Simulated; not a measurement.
# Cd2I2, PBE: a self-consistent calculation at fixed positions

Program: an electronic-structure code (development build), plane waves with its own PAW datasets. The cell is a known structure type with other elements put in, then strained and with its atoms displaced. It was generated, and needn't be a real material.

## Input

Lengths are in Å, energies in eV and positions fractional. Keys for the starting density, mixing and convergence are left out.

```yaml
crystal:
  lattice:
    - [4.581659, 0.001226, -0.050909]
    - [2.289101, -6.461692, -0.00651]
    - [0.058341, 0.015399, -5.33316]
  atoms:
    - { symbol: Cd, position: [0.383514, 0.224018, 0.748719] }
    - { symbol: Cd, position: [0.616986, 0.786499, 0.245499] }
    - { symbol: I, position: [0.118063, 0.738074, 0.747869] }
    - { symbol: I, position: [0.877814, 0.264292, 0.267874] }
kpoints:
  mp_grid: { grid: [4, 3, 4], shift: [0.0, 0.5, 0.5] }
magnetization:
  spin_polarized: false
scf:
  occupations: { method: fermi_dirac }
  lower_state_search: "off"
hamiltonian:
  pseudopotentials: { kind: paw }
  xc: pbe
basis:
  ecutwfc: 420
```

## Result

- Free energy: -31534.9797 eV per cell, -7883.7449 eV per atom (its zero depends on the PAW datasets)
- Energy extrapolated to zero smearing: -31534.9193 eV per cell
- Valence electrons: 74
- k-points at the start of the run: 24
- Spin: not polarised

Electrons near each atom are the smooth valence density's integral over a sphere (radii in Å: Cd 1.40, I 1.40). The spheres may overlap, only waves up to 11 Å⁻¹ are summed, and the values aren't ionic charges.

| Atom | Electrons |
|---|---|
| Cd 1 | 18.47 |
| Cd 2 | 18.47 |
| I 3 | 15.01 |
| I 4 | 15.01 |

Long-wave Fourier components of the smooth valence density, as its integral over the cell times exp(-iG·r), in electrons:

| h k l | d, Å | Re | Im |
|---|---|---|---|
| 0 1 0 | 6.462 | 4.57 | -0.21 |
| 0 0 1 | 5.332 | -1.42 | 0.09 |
| 1 0 0 | 4.318 | -5.15 | 0.28 |
| 1 1 0 | 4.317 | -9.76 | 0.98 |
| 0 1 -1 | 4.125 | -5.75 | 2.65 |
| 0 1 1 | 4.101 | 6.22 | 0.95 |
| 1 0 1 | 3.394 | 33.4 | -0.20 |
| 1 1 1 | 3.387 | -35.7 | 1.09 |
| 1 1 -1 | 3.325 | 33.1 | 0.01 |
| 1 0 -1 | 3.319 | -35.3 | -0.62 |
| 0 2 0 | 3.231 | -47.1 | 2.03 |
| 1 -1 0 | 3.139 | -1.39 | 0.13 |
| 1 2 0 | 3.138 | -5.51 | -0.78 |
| 0 2 -1 | 2.771 | -11.8 | 0.78 |

This state isn't known to be the ground state.
